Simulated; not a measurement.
# Hf4Si4Pd4, r2SCAN: a self-consistent calculation at fixed positions

Program: an electronic-structure code (development build), plane waves with its own PAW datasets. The cell matches entry 1522279 of the Crystallography Open Database, at 1.030 times its volume per atom.

## Input

Lengths are in Å, energies in eV and positions fractional. Keys for the starting density, mixing and convergence are left out.

```yaml
crystal:
  lattice:
    - [6.633924, 0.0, 0.0]
    - [0.0, 3.911693, 0.0]
    - [0.0, 0.0, 7.638605]
  atoms:
    - { symbol: Hf, position: [0.0274, 0.25, 0.1815] }
    - { symbol: Hf, position: [0.4726, 0.75, 0.6815] }
    - { symbol: Hf, position: [0.5274, 0.25, 0.3185] }
    - { symbol: Hf, position: [0.9726, 0.75, 0.8185] }
    - { symbol: Si, position: [0.7645, 0.25, 0.6312] }
    - { symbol: Si, position: [0.7355, 0.75, 0.1312] }
    - { symbol: Si, position: [0.2645, 0.25, 0.8688] }
    - { symbol: Si, position: [0.2355, 0.75, 0.3688] }
    - { symbol: Pd, position: [0.1426, 0.25, 0.559] }
    - { symbol: Pd, position: [0.3574, 0.75, 0.059] }
    - { symbol: Pd, position: [0.6426, 0.25, 0.941] }
    - { symbol: Pd, position: [0.8574, 0.75, 0.441] }
kpoints:
  mp_grid: { grid: [3, 5, 3], shift: [0.5, 0.0, 0.5] }
magnetization:
  spin_polarized: false
scf:
  occupations: { method: cold, width: 0.0158 }
  lower_state_search: "off"
hamiltonian:
  pseudopotentials: { kind: paw }
  xc: r2scan
basis:
  ecutwfc: 500
```

## Result

- Free energy: -93443.0652 eV per cell, -7786.9221 eV per atom (its zero depends on the PAW datasets)
- Energy extrapolated to zero smearing: -93443.0650 eV per cell
- Valence electrons: 192
- k-points at the start of the run: 12
- Spin: not polarised

Electrons near each atom are the smooth valence density's integral over a sphere (radii in Å: Hf 1.40, Si 1.40, Pd 1.40). The spheres may overlap, only waves up to 11 Å⁻¹ are summed, and the values aren't ionic charges.

| Atom | Electrons |
|---|---|
| Hf 1 | 23.90 |
| Hf 2 | 23.90 |
| Hf 3 | 23.90 |
| Hf 4 | 23.90 |
| Si 5 | 3.73 |
| Si 6 | 3.73 |
| Si 7 | 3.73 |
| Si 8 | 3.73 |
| Pd 9 | 17.58 |
| Pd 10 | 17.58 |
| Pd 11 | 17.58 |
| Pd 12 | 17.58 |

Long-wave Fourier components of the smooth valence density, as its integral over the cell times exp(-iG·r), in electrons:

| h k l | d, Å | Re | Im |
|---|---|---|---|
| 1 0 1 | 5.009 | 0.19 | 0.00 |
| 1 0 -1 | 5.009 | 0.19 | 0.00 |
| 0 0 2 | 3.819 | -12.1 | 0.00 |
| 0 1 1 | 3.482 | -45.5 | 0.00 |
| 0 1 -1 | 3.482 | 45.5 | 0.00 |
| 2 0 0 | 3.317 | 52.9 | 0.00 |
| 1 0 2 | 3.310 | -30.3 | 0.00 |
| 1 0 -2 | 3.310 | 30.3 | 0.00 |
| 1 1 1 | 3.083 | 26.5 | 0.00 |
| 1 1 -1 | 3.083 | 26.5 | 0.00 |
| 1 -1 1 | 3.083 | -26.5 | 0.00 |
| 1 -1 -1 | 3.083 | -26.5 | 0.00 |
| 2 0 1 | 3.042 | -5.40 | 0.00 |
| 2 0 -1 | 3.042 | 5.40 | 0.00 |

This state isn't known to be the ground state.
